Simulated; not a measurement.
# O7Be4TeLi8Pd4Bi4, LDA: a self-consistent calculation at fixed positions

Program: an electronic-structure code (development build), plane waves with its own PAW datasets. The cell is a stack of two films. It was generated, and needn't be a real material.

## Input

Lengths are in Å, energies in eV and positions fractional. Keys for the starting density, mixing and convergence are left out.

```yaml
crystal:
  lattice:
    - [7.051729, 0.019831, 0.050321]
    - [-0.014022, -4.896291, 0.059822]
    - [0.083974, -0.141181, 11.227063]
  atoms:
    - { symbol: O, position: [0.517855, 0.677395, 0.202025] }
    - { symbol: O, position: [0.272072, 0.918606, 0.066481] }
    - { symbol: O, position: [0.26998, 0.422414, 0.072623] }
    - { symbol: O, position: [0.757032, 0.909138, 0.061904] }
    - { symbol: O, position: [0.771532, 0.430378, 0.068516] }
    - { symbol: O, position: [0.516792, 0.163475, 0.201646] }
    - { symbol: O, position: [0.020342, 0.172652, 0.196818] }
    - { symbol: Be, position: [0.394121, 0.421771, 0.201949] }
    - { symbol: Be, position: [0.640212, 0.666496, 0.067612] }
    - { symbol: Be, position: [0.397095, 0.904828, 0.20877] }
    - { symbol: Be, position: [0.136305, 0.16241, 0.066784] }
    - { symbol: Te, position: [0.775689, 0.174136, 0.201046] }
    - { symbol: Li, position: [0.394682, 0.527444, 0.395964] }
    - { symbol: Li, position: [0.898637, 0.002789, 0.565142] }
    - { symbol: Li, position: [0.407257, 0.52994, 0.725264] }
    - { symbol: Li, position: [0.90062, 0.022041, 0.898651] }
    - { symbol: Pd, position: [0.903753, 0.514357, 0.397441] }
    - { symbol: Pd, position: [0.401258, 0.010335, 0.560208] }
    - { symbol: Pd, position: [0.893416, 0.50733, 0.727587] }
    - { symbol: Pd, position: [0.405224, 0.014906, 0.891269] }
    - { symbol: Li, position: [0.651689, 0.008131, 0.391122] }
    - { symbol: Li, position: [0.148397, 0.513736, 0.559641] }
    - { symbol: Li, position: [0.65283, 0.022403, 0.72506] }
    - { symbol: Li, position: [0.15401, 0.512721, 0.896071] }
    - { symbol: Bi, position: [0.16007, 0.024752, 0.393049] }
    - { symbol: Bi, position: [0.662901, 0.502537, 0.560693] }
    - { symbol: Bi, position: [0.147074, 0.022152, 0.726374] }
    - { symbol: Bi, position: [0.643346, 0.538859, 0.896566] }
kpoints:
  mp_grid: { grid: [3, 4, 2], shift: [0.0, 0.5, 0.5] }
magnetization:
  spin_polarized: false
scf:
  occupations: { method: fermi_dirac }
  lower_state_search: "off"
hamiltonian:
  pseudopotentials: { kind: paw }
  xc: lda
basis:
  ecutwfc: 420
```

## Result

- Free energy: -88403.7423 eV per cell, -3157.2765 eV per atom (its zero depends on the PAW datasets)
- Energy extrapolated to zero smearing: -88403.6179 eV per cell
- Valence electrons: 222
- k-points at the start of the run: 12
- Spin: not polarised

Electrons near each atom are the smooth valence density's integral over a sphere (radii in Å: O 0.95, Be 1.31, Te 1.40, Li 1.40, Pd 1.40, Bi 1.40). The spheres may overlap, only waves up to 11 Å⁻¹ are summed, and the values aren't ionic charges.

| Atom | Electrons |
|---|---|
| O 1 | 5.92 |
| O 2 | 5.63 |
| O 3 | 5.64 |
| O 4 | 5.77 |
| O 5 | 5.85 |
| O 6 | 6.02 |
| O 7 | 5.90 |
| Be 8 | 4.35 |
| Be 9 | 5.49 |
| Be 10 | 4.81 |
| Be 11 | 4.19 |
| Te 12 | 15.46 |
| Li 13 | 2.79 |
| Li 14 | 2.93 |
| Li 15 | 2.90 |
| Li 16 | 2.80 |
| Pd 17 | 17.32 |
| Pd 18 | 17.46 |
| Pd 19 | 17.48 |
| Pd 20 | 17.26 |
| Li 21 | 2.91 |
| Li 22 | 2.86 |
| Li 23 | 2.88 |
| Li 24 | 2.70 |
| Bi 25 | 13.00 |
| Bi 26 | 13.17 |
| Bi 27 | 13.08 |
| Bi 28 | 13.15 |

Long-wave Fourier components of the smooth valence density, as its integral over the cell times exp(-iG·r), in electrons:

| h k l | d, Å | Re | Im |
|---|---|---|---|
| 0 0 1 | 11.224 | -4.30 | 4.97 |
| 1 0 0 | 7.051 | -6.97 | 13.3 |
| 1 0 1 | 6.011 | -6.55 | -0.90 |
| 1 0 -1 | 5.931 | -25.7 | 8.70 |
| 0 0 2 | 5.612 | -1.61 | -6.19 |
| 0 1 0 | 4.895 | 8.35 | -14.9 |
| 0 1 1 | 4.528 | -8.41 | -7.19 |
| 0 1 -1 | 4.447 | 19.2 | 2.94 |
| 1 0 2 | 4.423 | -13.0 | -1.32 |
| 1 0 -2 | 4.360 | -27.1 | -16.1 |
| 1 -1 0 | 4.032 | -19.5 | -41.8 |
| 1 1 0 | 4.010 | -15.7 | -57.5 |
| 1 1 1 | 3.811 | 24.9 | -6.49 |
| 1 -1 -1 | 3.809 | -21.6 | 19.3 |

This state isn't known to be the ground state.
